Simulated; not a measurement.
# Ba2O6Mn2, a composed functional: a self-consistent calculation at fixed positions

Program: an electronic-structure code (development build), plane waves with its own PAW datasets. The cell matches entry 1524992 of the Crystallography Open Database, at 1.027 times its volume per atom.

## Input

Lengths are in Å, energies in eV and positions fractional. Keys for the starting density, mixing and convergence are left out.

```yaml
crystal:
  lattice:
    - [5.74544274, 0.0, 0.0]
    - [-2.87272137, 4.97570073, 0.0]
    - [0.0, 0.0, 4.84942006]
  atoms:
    - { symbol: Ba, position: [0.3333, 0.6667, 0.75] }
    - { symbol: Ba, position: [0.6666, 0.3333, 0.25] }
    - { symbol: O, position: [0.158, 0.316, 0.25] }
    - { symbol: O, position: [0.842, 0.158, 0.75] }
    - { symbol: O, position: [0.684, 0.842, 0.25] }
    - { symbol: O, position: [0.842, 0.684, 0.75] }
    - { symbol: O, position: [0.158, 0.842, 0.25] }
    - { symbol: O, position: [0.316, 0.158, 0.75] }
    - { symbol: Mn, position: [0.0, 0.0, 0.0] }
    - { symbol: Mn, position: [0.0, 0.0, 0.5] }
kpoints:
  mp_grid: { grid: [4, 4, 4], shift: [0.0, 0.0, 0.5] }
magnetization:
  spin_polarized: false
scf:
  occupations: { method: gaussian, width: 0.174 }
  lower_state_search: "off"
hamiltonian:
  pseudopotentials: { kind: paw }
  xc: { exchange: pbe, correlation: pbe }
basis:
  ecutwfc: 420
```

## Result

- Free energy: -23107.1640 eV per cell, -2310.7164 eV per atom (its zero depends on the PAW datasets)
- Energy extrapolated to zero smearing: -23107.0977 eV per cell
- Valence electrons: 86
- k-points at the start of the run: 14
- Spin: not polarised

Electrons near each atom are the smooth valence density's integral over a sphere (radii in Å: Ba 1.40, O 0.95, Mn 1.40). The spheres may overlap, only waves up to 11 Å⁻¹ are summed, and the values aren't ionic charges.

| Atom | Electrons |
|---|---|
| Ba 1 | 7.34 |
| Ba 2 | 7.34 |
| O 3 | 5.60 |
| O 4 | 5.60 |
| O 5 | 5.60 |
| O 6 | 5.60 |
| O 7 | 5.60 |
| O 8 | 5.60 |
| Mn 9 | 15.47 |
| Mn 10 | 15.47 |

Long-wave Fourier components of the smooth valence density, as its integral over the cell times exp(-iG·r), in electrons:

| h k l | d, Å | Re | Im |
|---|---|---|---|
| 0 1 0 | 4.976 | 26.6 | 0.00 |
| 1 0 0 | 4.976 | 26.6 | 0.00 |
| 1 -1 0 | 4.976 | 26.6 | 0.00 |
| 0 1 1 | 3.473 | -0.14 | 0.00 |
| 0 1 -1 | 3.473 | 0.14 | 0.00 |
| 1 0 1 | 3.473 | 0.14 | 0.00 |
| 1 0 -1 | 3.473 | -0.14 | 0.00 |
| 1 -1 1 | 3.473 | -0.14 | 0.00 |
| 1 -1 -1 | 3.473 | 0.14 | 0.00 |
| 1 1 0 | 2.873 | 17.8 | 0.00 |
| 1 -2 0 | 2.873 | 17.8 | 0.00 |
| 2 -1 0 | 2.873 | 17.8 | 0.00 |
| 0 2 0 | 2.488 | 4.36 | 0.00 |
| 2 0 0 | 2.488 | 4.36 | 0.00 |

This state isn't known to be the ground state.
